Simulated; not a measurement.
# TmB2Co3, a composed functional: a self-consistent calculation at fixed positions

Program: an electronic-structure code (development build), plane waves with its own PAW datasets. The cell matches entry 1510625 of the Crystallography Open Database, at 1.038 times its volume per atom.

## Input

Lengths are in Å, energies in eV and positions fractional. Keys for the starting density, mixing and convergence are left out.

```yaml
crystal:
  lattice:
    - [5.05270724, 0.0, 0.0]
    - [-2.52635362, 4.37577, 0.0]
    - [0.0, 0.0, 3.05632602]
  atoms:
    - { symbol: Tm, position: [0.0, 0.0, 0.0] }
    - { symbol: B, position: [0.3333, 0.6667, 0.0] }
    - { symbol: B, position: [0.6666, 0.3333, 0.0] }
    - { symbol: Co, position: [0.5, 0.0, 0.5] }
    - { symbol: Co, position: [0.5, 0.5, 0.5] }
    - { symbol: Co, position: [0.0, 0.5, 0.5] }
kpoints:
  mp_grid: { grid: [4, 4, 6], shift: [0.0, 0.0, 0.5] }
magnetization:
  spin_polarized: false
scf:
  occupations: { method: fermi_dirac }
  lower_state_search: "off"
hamiltonian:
  pseudopotentials: { kind: paw }
  xc:
    exchange: { pbe: { weight: 1.0, kappa: 1.054, mu: 0.276 } }
    correlation: pbe
basis:
  ecutwfc: 420
```

## Result

- Free energy: -28762.8704 eV per cell, -4793.8117 eV per atom (its zero depends on the PAW datasets)
- Energy extrapolated to zero smearing: -28762.6193 eV per cell
- Valence electrons: 80
- k-points at the start of the run: 21
- Spin: not polarised

Electrons near each atom are the smooth valence density's integral over a sphere (radii in Å: Tm 1.40, B 1.15, Co 1.39). The spheres may overlap, only waves up to 11 Å⁻¹ are summed, and the values aren't ionic charges.

| Atom | Electrons |
|---|---|
| Tm 1 | 20.94 |
| B 2 | 2.93 |
| B 3 | 2.93 |
| Co 4 | 17.20 |
| Co 5 | 17.20 |
| Co 6 | 17.20 |

Long-wave Fourier components of the smooth valence density, as its integral over the cell times exp(-iG·r), in electrons:

| h k l | d, Å | Re | Im |
|---|---|---|---|
| 1 0 0 | 4.376 | 2.07 | 0.00 |
| 1 -1 0 | 4.376 | 2.07 | 0.00 |
| 0 1 0 | 4.376 | 2.07 | 0.00 |
| 0 0 1 | 3.056 | -19.4 | 0.00 |
| 2 -1 0 | 2.526 | 4.55 | 0.00 |
| 1 1 0 | 2.526 | 4.55 | 0.00 |
| 1 -2 0 | 2.526 | 4.55 | 0.00 |
| 1 0 1 | 2.506 | 24.4 | 0.00 |
| 1 0 -1 | 2.506 | 24.4 | 0.00 |
| 1 -1 1 | 2.506 | 24.4 | 0.00 |
| 1 -1 -1 | 2.506 | 24.4 | 0.00 |
| 0 1 1 | 2.506 | 24.4 | 0.00 |
| 0 1 -1 | 2.506 | 24.4 | 0.00 |
| 2 0 0 | 2.188 | 42.7 | 0.00 |

This state isn't known to be the ground state.
